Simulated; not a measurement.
# Pd2CeAl3C4CaGeLi2, r2SCAN: a self-consistent calculation at fixed positions

Program: an electronic-structure code (development build), plane waves with its own PAW datasets. The cell is a stack of two films. It was generated, and needn't be a real material.

## Input

Lengths are in Å, energies in eV and positions fractional. Keys for the starting density, mixing and convergence are left out.

```yaml
crystal:
  lattice:
    - [5.042383, -0.000715, -0.001731]
    - [-0.230526, -4.43577, -0.00225]
    - [-0.003059, 0.004682, 8.927299]
  atoms:
    - { symbol: Pd, position: [0.335686, 0.570162, 0.088842] }
    - { symbol: Pd, position: [0.82898, 0.601891, 0.26302] }
    - { symbol: Ce, position: [0.325858, 0.615005, 0.420009] }
    - { symbol: Al, position: [0.567463, 0.088341, 0.170628] }
    - { symbol: Al, position: [0.861373, 0.092994, 0.421337] }
    - { symbol: Al, position: [0.092681, 0.092951, 0.16234] }
    - { symbol: C, position: [0.106197, 0.541147, 0.650502] }
    - { symbol: C, position: [0.498697, 0.53967, 0.902638] }
    - { symbol: C, position: [0.590805, 0.031476, 0.73552] }
    - { symbol: C, position: [0.135232, 0.948862, 0.896788] }
    - { symbol: Ca, position: [0.956451, 0.378465, 0.908306] }
    - { symbol: Ge, position: [0.457521, 0.88804, 0.875902] }
    - { symbol: Li, position: [0.960418, 0.866987, 0.70129] }
    - { symbol: Li, position: [0.470121, 0.364338, 0.674062] }
kpoints:
  mp_grid: { grid: [4, 4, 2], shift: [0.5, 0.0, 0.0] }
magnetization:
  spin_polarized: false
scf:
  occupations: { method: cold, width: 0.1132 }
  lower_state_search: standard
hamiltonian:
  pseudopotentials: { kind: paw }
  xc: r2scan
basis:
  ecutwfc: 500
```

## Result

- Free energy: -29707.7073 eV per cell, -2121.9791 eV per atom (its zero depends on the PAW datasets)
- Energy extrapolated to zero smearing: -29707.7037 eV per cell
- Valence electrons: 103
- k-points at the start of the run: 16
- Spin: not polarised

Electrons near each atom are the smooth valence density's integral over a sphere (radii in Å: Pd 1.40, Ce 1.40, Al 1.40, C 1.06, Ca 1.40, Ge 1.40, Li 1.40). The spheres may overlap, only waves up to 11 Å⁻¹ are summed, and the values aren't ionic charges.

| Atom | Electrons |
|---|---|
| Pd 1 | 17.93 |
| Pd 2 | 17.52 |
| Ce 3 | 9.44 |
| Al 4 | 2.34 |
| Al 5 | 2.03 |
| Al 6 | 2.44 |
| C 7 | 3.50 |
| C 8 | 4.22 |
| C 9 | 4.09 |
| C 10 | 3.95 |
| Ca 11 | 8.90 |
| Ge 12 | 15.66 |
| Li 13 | 3.93 |
| Li 14 | 3.76 |

Long-wave Fourier components of the smooth valence density, as its integral over the cell times exp(-iG·r), in electrons:

| h k l | d, Å | Re | Im |
|---|---|---|---|
| 0 0 1 | 8.927 | 22.7 | -5.79 |
| 1 0 0 | 5.036 | -8.49 | -9.65 |
| 0 0 2 | 4.464 | -7.29 | 11.9 |
| 0 1 0 | 4.436 | -23.4 | 21.8 |
| 1 0 -1 | 4.387 | -14.0 | -1.68 |
| 1 0 1 | 4.385 | -2.88 | -14.9 |
| 0 1 -1 | 3.974 | -10.5 | -19.4 |
| 0 1 1 | 3.971 | 6.81 | 24.6 |
| 1 -1 0 | 3.417 | -11.2 | 11.1 |
| 1 0 -2 | 3.341 | -0.18 | -17.8 |
| 1 0 2 | 3.339 | -12.9 | -20.2 |
| 1 1 0 | 3.246 | -1.40 | -4.26 |
| 1 -1 1 | 3.192 | -11.6 | 0.19 |
| 1 -1 -1 | 3.191 | 0.59 | 21.1 |

This state isn't known to be the ground state.
